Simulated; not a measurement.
# S20Ga5In5Cd5, r2SCAN: a self-consistent calculation at fixed positions

Program: an electronic-structure code (development build), plane waves with its own PAW datasets. The cell is a slab in vacuum. It was generated, and needn't be a real material.

## Input

Lengths are in Å, energies in eV and positions fractional. Keys for the starting density, mixing and convergence are left out.

```yaml
crystal:
  lattice:
    - [3.948732, 0.0, 0.0]
    - [0.246514, -12.552887, 0.0]
    - [0.0, 0.0, 24.472292]
  atoms:
    - { symbol: S, position: [0.613616, 0.331713, 0.117257] }
    - { symbol: S, position: [0.108764, 0.331089, 0.265993] }
    - { symbol: S, position: [0.597162, 0.321267, 0.397579] }
    - { symbol: S, position: [0.092605, 0.33125, 0.531819] }
    - { symbol: S, position: [0.582294, 0.306377, 0.670881] }
    - { symbol: S, position: [0.590916, 0.094327, 0.023471] }
    - { symbol: S, position: [0.050801, 0.111606, 0.153089] }
    - { symbol: S, position: [0.582266, 0.084317, 0.287774] }
    - { symbol: S, position: [0.098397, 0.091156, 0.433801] }
    - { symbol: S, position: [0.593311, 0.094368, 0.577339] }
    - { symbol: Ga, position: [0.625575, 0.322181, 0.027887] }
    - { symbol: Ga, position: [0.120819, 0.26459, 0.163838] }
    - { symbol: Ga, position: [0.581036, 0.274101, 0.29506] }
    - { symbol: Ga, position: [0.060109, 0.282583, 0.430395] }
    - { symbol: Ga, position: [0.624068, 0.267203, 0.577933] }
    - { symbol: In, position: [0.538573, 0.808865, 0.008844] }
    - { symbol: In, position: [0.102403, 0.824252, 0.171826] }
    - { symbol: In, position: [0.635376, 0.796644, 0.309391] }
    - { symbol: In, position: [0.110844, 0.808658, 0.42957] }
    - { symbol: In, position: [0.645222, 0.801363, 0.580581] }
    - { symbol: Cd, position: [0.588967, 0.52447, 0.116896] }
    - { symbol: Cd, position: [0.104116, 0.550709, 0.263046] }
    - { symbol: Cd, position: [0.587072, 0.531765, 0.391685] }
    - { symbol: Cd, position: [0.076328, 0.508437, 0.539625] }
    - { symbol: Cd, position: [0.597721, 0.530981, 0.661378] }
    - { symbol: S, position: [0.090177, 0.909293, 0.076227] }
    - { symbol: S, position: [0.54588, 0.917202, 0.204106] }
    - { symbol: S, position: [0.052805, 0.908788, 0.340379] }
    - { symbol: S, position: [0.60704, 0.919365, 0.478342] }
    - { symbol: S, position: [0.035105, 0.914477, 0.618679] }
    - { symbol: S, position: [0.621594, 0.619884, 0.028099] }
    - { symbol: S, position: [0.031994, 0.613496, 0.157233] }
    - { symbol: S, position: [0.609025, 0.612948, 0.298637] }
    - { symbol: S, position: [0.113346, 0.604017, 0.432262] }
    - { symbol: S, position: [0.583262, 0.581876, 0.580867] }
kpoints:
  mp_grid: { grid: [5, 2, 1], shift: [0.5, 0.0, 0.0] }
magnetization:
  spin_polarized: false
scf:
  occupations: { method: fermi_dirac }
  lower_state_search: "off"
hamiltonian:
  pseudopotentials: { kind: paw }
  xc: r2scan
basis:
  ecutwfc: 500
```

## Result

- Free energy: -106466.5153 eV per cell, -3041.9004 eV per atom (its zero depends on the PAW datasets)
- Energy extrapolated to zero smearing: -106466.2123 eV per cell
- Valence electrons: 350
- k-points at the start of the run: 6
- Spin: not polarised

Electrons near each atom are the smooth valence density's integral over a sphere (radii in Å: S 1.32, Ga 1.40, In 1.40, Cd 1.40). The spheres may overlap, only waves up to 11 Å⁻¹ are summed, and the values aren't ionic charges.

| Atom | Electrons |
|---|---|
| S 1 | 5.52 |
| S 2 | 5.49 |
| S 3 | 5.57 |
| S 4 | 5.52 |
| S 5 | 5.06 |
| S 6 | 4.82 |
| S 7 | 5.38 |
| S 8 | 5.04 |
| S 9 | 5.03 |
| S 10 | 5.12 |
| Ga 11 | 11.78 |
| Ga 12 | 12.35 |
| Ga 13 | 12.23 |
| Ga 14 | 12.31 |
| Ga 15 | 12.22 |
| In 16 | 11.24 |
| In 17 | 11.50 |
| In 18 | 11.54 |
| In 19 | 11.37 |
| In 20 | 11.34 |
| Cd 21 | 18.90 |
| Cd 22 | 18.92 |
| Cd 23 | 18.91 |
| Cd 24 | 19.01 |
| Cd 25 | 18.91 |
| S 26 | 5.11 |
| S 27 | 5.28 |
| S 28 | 5.25 |
| S 29 | 5.04 |
| S 30 | 5.15 |
| S 31 | 5.24 |
| S 32 | 5.38 |
| S 33 | 5.71 |
| S 34 | 5.47 |
| S 35 | 5.77 |

Long-wave Fourier components of the smooth valence density, as its integral over the cell times exp(-iG·r), in electrons:

| h k l | d, Å | Re | Im |
|---|---|---|---|
| 0 0 1 | 24.472 | -70.0 | -112 |
| 0 1 0 | 12.553 | -71.9 | 5.07 |
| 0 0 2 | 12.236 | 28.1 | -59.9 |
| 0 1 1 | 11.169 | 30.5 | 13.6 |
| 0 1 -1 | 11.169 | 21.3 | -11.2 |
| 0 1 2 | 8.762 | -2.55 | 16.2 |
| 0 1 -2 | 8.762 | 10.3 | -21.0 |
| 0 0 3 | 8.157 | 21.4 | 5.48 |
| 0 1 3 | 6.840 | -12.3 | 13.0 |
| 0 1 -3 | 6.840 | -5.80 | 6.24 |
| 0 2 0 | 6.276 | 1.63 | 20.7 |
| 0 0 4 | 6.118 | -23.2 | -21.2 |
| 0 2 1 | 6.080 | -9.10 | 11.7 |
| 0 2 -1 | 6.080 | -15.9 | -11.3 |

This state isn't known to be the ground state.
